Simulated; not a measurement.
# HfOs, a composed functional: a self-consistent calculation at fixed positions

Program: an electronic-structure code (development build), plane waves with its own PAW datasets. The cell is a known structure type with other elements put in, at an estimated volume. It was generated, and needn't be a real material.

## Input

Lengths are in Å, energies in eV and positions fractional. Keys for the starting density, mixing and convergence are left out.

```yaml
crystal:
  lattice:
    - [0.0, 2.423641, 2.423641]
    - [2.423641, 0.0, 2.423641]
    - [2.423641, 2.423641, 0.0]
  atoms:
    - { symbol: Hf, position: [0.0, 0.0, 0.0] }
    - { symbol: Os, position: [0.5, 0.5, 0.5] }
kpoints:
  mp_grid: { grid: [4, 4, 4], shift: [0, 0, 0] }
magnetization:
  spin_polarized: false
scf:
  occupations: { method: fermi_dirac }
hamiltonian:
  pseudopotentials: { kind: paw }
  xc: { preset: r2scan0, exx: 0.193 }
basis:
  ecutwfc: 500
```

## Result

The hybrid ran on the mesh above. Its free energy and density were then corrected to a 6×6×6 mesh, by adding the change that an r2SCAN run showed between the two meshes.

- Free energy: -27121.1028 eV per cell, -13560.5514 eV per atom (its zero depends on the PAW datasets)
- Valence electrons: 42
- k-points at the start of the run: 8
- Spin: not polarised

Electrons near each atom are the smooth valence density's integral over a sphere (radii in Å: Hf 1.40, Os 1.40). The spheres may overlap, only waves up to 11 Å⁻¹ are summed, and the values aren't ionic charges.

| Atom | Electrons |
|---|---|
| Hf 1 | 25.20 |
| Os 2 | 15.98 |

Long-wave Fourier components of the smooth valence density, as its integral over the cell times exp(-iG·r), in electrons:

| h k l | d, Å | Re | Im |
|---|---|---|---|
| 0 0 1 | 2.799 | 8.07 | 0.00 |
| 0 1 0 | 2.799 | 8.07 | 0.00 |
| 1 0 0 | 2.799 | 8.07 | 0.00 |
| 1 1 1 | 2.799 | 8.07 | 0.00 |
| 0 1 1 | 2.424 | 21.9 | 0.00 |
| 1 0 1 | 2.424 | 21.9 | 0.00 |
| 1 1 0 | 2.424 | 21.9 | 0.00 |
| 1 2 1 | 1.714 | 13.5 | 0.00 |
| 2 1 1 | 1.714 | 13.5 | 0.00 |
| 0 1 -1 | 1.714 | 13.5 | 0.00 |
| 1 0 -1 | 1.714 | 13.5 | 0.00 |
| 1 1 2 | 1.714 | 13.5 | 0.00 |
| 1 -1 0 | 1.714 | 13.5 | 0.00 |
| 1 1 -1 | 1.462 | 5.10 | 0.00 |

This state isn't known to be the ground state.
